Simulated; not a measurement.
# NaRuCs2F6, PBE: a self-consistent calculation at fixed positions

Program: an electronic-structure code (development build), plane waves with its own PAW datasets. The cell is a known structure type with other elements put in, then strained and with its atoms displaced. It was generated, and needn't be a real material.

## Input

Lengths are in Å, energies in eV and positions fractional. Keys for the starting density, mixing and convergence are left out.

```yaml
crystal:
  lattice:
    - [0.027879, 4.370208, 4.363097]
    - [4.364097, 0.001735, 4.38924]
    - [4.334974, 4.367229, 0.030858]
  atoms:
    - { symbol: Na, position: [0.493092, 0.48651, 0.497098] }
    - { symbol: Ru, position: [0.00013, 0.017878, 0.988423] }
    - { symbol: Cs, position: [0.244638, 0.241504, 0.231655] }
    - { symbol: Cs, position: [0.758638, 0.755307, 0.750198] }
    - { symbol: F, position: [0.777703, 0.233036, 0.251205] }
    - { symbol: F, position: [0.256939, 0.765532, 0.211615] }
    - { symbol: F, position: [0.243796, 0.771005, 0.761414] }
    - { symbol: F, position: [0.750105, 0.228486, 0.746391] }
    - { symbol: F, position: [0.198729, 0.249397, 0.798038] }
    - { symbol: F, position: [0.741576, 0.789084, 0.233434] }
kpoints:
  mp_grid: { grid: [4, 4, 4], shift: [0.5, 0.0, 0.5] }
magnetization:
  spin_polarized: false
scf:
  occupations: { method: fermi_dirac }
  lower_state_search: "off"
hamiltonian:
  pseudopotentials: { kind: paw }
  xc: pbe
basis:
  ecutwfc: 420
```

## Result

- Free energy: -23563.0678 eV per cell, -2356.3068 eV per atom (its zero depends on the PAW datasets)
- Energy extrapolated to zero smearing: -23562.9383 eV per cell
- Valence electrons: 85
- k-points at the start of the run: 32
- Spin: not polarised

Electrons near each atom are the smooth valence density's integral over a sphere (radii in Å: Na 1.40, Ru 1.40, Cs 1.40, F 0.96). The spheres may overlap, only waves up to 11 Å⁻¹ are summed, and the values aren't ionic charges.

| Atom | Electrons |
|---|---|
| Na 1 | 8.42 |
| Ru 2 | 15.16 |
| Cs 3 | 6.73 |
| Cs 4 | 6.73 |
| F 5 | 6.70 |
| F 6 | 6.68 |
| F 7 | 6.68 |
| F 8 | 6.68 |
| F 9 | 6.76 |
| F 10 | 6.68 |

Long-wave Fourier components of the smooth valence density, as its integral over the cell times exp(-iG·r), in electrons:

| h k l | d, Å | Re | Im |
|---|---|---|---|
| 1 1 1 | 5.052 | 4.44 | -1.81 |
| 0 1 0 | 5.049 | 10.3 | -2.24 |
| 1 0 0 | 5.008 | 8.42 | -0.03 |
| 0 0 1 | 5.004 | 10.2 | 0.68 |
| 1 0 1 | 4.368 | 21.8 | -0.77 |
| 1 1 0 | 4.361 | 22.1 | -2.27 |
| 0 1 1 | 4.335 | 21.6 | -0.57 |
| 1 2 1 | 3.095 | 11.6 | 5.24 |
| 2 1 1 | 3.088 | 11.6 | -3.82 |
| 0 1 -1 | 3.084 | 12.3 | 0.12 |
| 1 -1 0 | 3.077 | 11.3 | 5.10 |
| 1 1 2 | 3.076 | 11.7 | -0.42 |
| 1 0 -1 | 3.054 | 12.4 | -5.31 |
| 2 2 1 | 2.639 | -0.98 | -3.40 |

This state isn't known to be the ground state.
